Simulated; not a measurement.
# NaWSi3, PBEsol: a self-consistent calculation at fixed positions

Program: an electronic-structure code (development build), plane waves with its own PAW datasets. The cell is a known structure type with other elements put in, at an estimated volume. It was generated, and needn't be a real material.

## Input

Lengths are in Å, energies in eV and positions fractional. Keys for the starting density, mixing and convergence are left out.

```yaml
crystal:
  lattice:
    - [4.357631, 0.0, 0.0]
    - [0.0, 4.357631, 0.0]
    - [0.0, 0.0, 4.357631]
  atoms:
    - { symbol: Na, position: [0.0, 0.0, 0.0] }
    - { symbol: W, position: [0.5, 0.5, 0.5] }
    - { symbol: Si, position: [0.5, 0.5, 0.0] }
    - { symbol: Si, position: [0.0, 0.5, 0.5] }
    - { symbol: Si, position: [0.5, 0.0, 0.5] }
kpoints:
  mp_grid: { grid: [4, 4, 4], shift: [0.5, 0.5, 0.5] }
magnetization:
  spin_polarized: false
scf:
  occupations: { method: fermi_dirac }
  lower_state_search: "off"
hamiltonian:
  pseudopotentials: { kind: paw }
  xc: pbesol
basis:
  ecutwfc: 420
```

## Result

- Free energy: -13592.8490 eV per cell, -2718.5698 eV per atom (its zero depends on the PAW datasets)
- Energy extrapolated to zero smearing: -13592.8094 eV per cell
- Valence electrons: 35
- k-points at the start of the run: 4
- Spin: not polarised

Electrons near each atom are the smooth valence density's integral over a sphere (radii in Å: Na 1.40, W 1.40, Si 1.40). The spheres may overlap, only waves up to 11 Å⁻¹ are summed, and the values aren't ionic charges.

| Atom | Electrons |
|---|---|
| Na 1 | 8.32 |
| W 2 | 13.98 |
| Si 3 | 3.95 |
| Si 4 | 3.95 |
| Si 5 | 3.95 |

Long-wave Fourier components of the smooth valence density, as its integral over the cell times exp(-iG·r), in electrons:

| h k l | d, Å | Re | Im |
|---|---|---|---|
| 0 0 1 | 4.358 | -5.03 | 0.00 |
| 0 1 0 | 4.358 | -5.03 | 0.00 |
| 1 0 0 | 4.358 | -5.03 | 0.00 |
| 0 1 1 | 3.081 | 13.3 | 0.00 |
| 0 1 -1 | 3.081 | 13.3 | 0.00 |
| 1 0 1 | 3.081 | 13.3 | 0.00 |
| 1 0 -1 | 3.081 | 13.3 | 0.00 |
| 1 1 0 | 3.081 | 13.3 | 0.00 |
| 1 -1 0 | 3.081 | 13.3 | 0.00 |
| 1 1 1 | 2.516 | 1.79 | 0.00 |
| 1 1 -1 | 2.516 | 1.79 | 0.00 |
| 1 -1 1 | 2.516 | 1.79 | 0.00 |
| 1 -1 -1 | 2.516 | 1.79 | 0.00 |
| 0 0 2 | 2.179 | 10.7 | 0.00 |

This state isn't known to be the ground state.
